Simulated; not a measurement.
# GdInPd2, r2SCAN: a self-consistent calculation at fixed positions

Program: an electronic-structure code (development build), plane waves with its own PAW datasets. The cell is a slab in vacuum. It was generated, and needn't be a real material.

## Input

Lengths are in Å, energies in eV and positions fractional. Keys for the starting density, mixing and convergence are left out.

```yaml
crystal:
  lattice:
    - [4.918947, 0.0, 0.0]
    - [2.469689, 4.268785, 0.0]
    - [0.0, 0.0, 14.732425]
  atoms:
    - { symbol: Gd, position: [0.537349, 0.541406, 0.034118] }
    - { symbol: In, position: [0.250679, 0.167176, 0.166349] }
    - { symbol: Pd, position: [0.551082, 0.536101, 0.228772] }
    - { symbol: Pd, position: [0.877889, 0.850897, 0.09074] }
kpoints:
  mp_grid: { grid: [4, 4, 1], shift: [0.5, 0.0, 0.0] }
magnetization:
  spin_polarized: false
scf:
  occupations: { method: fermi_dirac }
  lower_state_search: standard
hamiltonian:
  pseudopotentials: { kind: paw }
  xc: r2scan
basis:
  ecutwfc: 500
```

## Result

- Free energy: -28921.2762 eV per cell, -7230.3191 eV per atom (its zero depends on the PAW datasets)
- Energy extrapolated to zero smearing: -28921.1902 eV per cell
- Valence electrons: 67
- k-points at the start of the run: 8
- Spin: not polarised

Electrons near each atom are the smooth valence density's integral over a sphere (radii in Å: Gd 1.40, In 1.40, Pd 1.40). The spheres may overlap, only waves up to 11 Å⁻¹ are summed, and the values aren't ionic charges.

| Atom | Electrons |
|---|---|
| Gd 1 | 15.82 |
| In 2 | 11.34 |
| Pd 3 | 17.08 |
| Pd 4 | 17.20 |

Long-wave Fourier components of the smooth valence density, as its integral over the cell times exp(-iG·r), in electrons:

| h k l | d, Å | Re | Im |
|---|---|---|---|
| 0 0 1 | 14.732 | 40.6 | -41.8 |
| 0 0 2 | 7.366 | -0.27 | -36.5 |
| 0 0 3 | 4.911 | -6.94 | -9.84 |
| 0 1 0 | 4.269 | -13.4 | 10.0 |
| 1 1 0 | 4.267 | 13.6 | -4.10 |
| 1 0 0 | 4.258 | -16.1 | 8.08 |
| 0 1 1 | 4.100 | -1.59 | 17.1 |
| 0 1 -1 | 4.100 | -7.64 | 1.44 |
| 1 1 1 | 4.098 | 1.98 | -3.79 |
| 1 1 -1 | 4.098 | 12.1 | 8.93 |
| 1 0 1 | 4.090 | -3.25 | 17.7 |
| 1 0 -1 | 4.090 | -7.75 | -3.42 |
| 0 1 2 | 3.693 | 8.39 | 5.79 |
| 0 1 -2 | 3.693 | -2.23 | 10.7 |

This state isn't known to be the ground state.
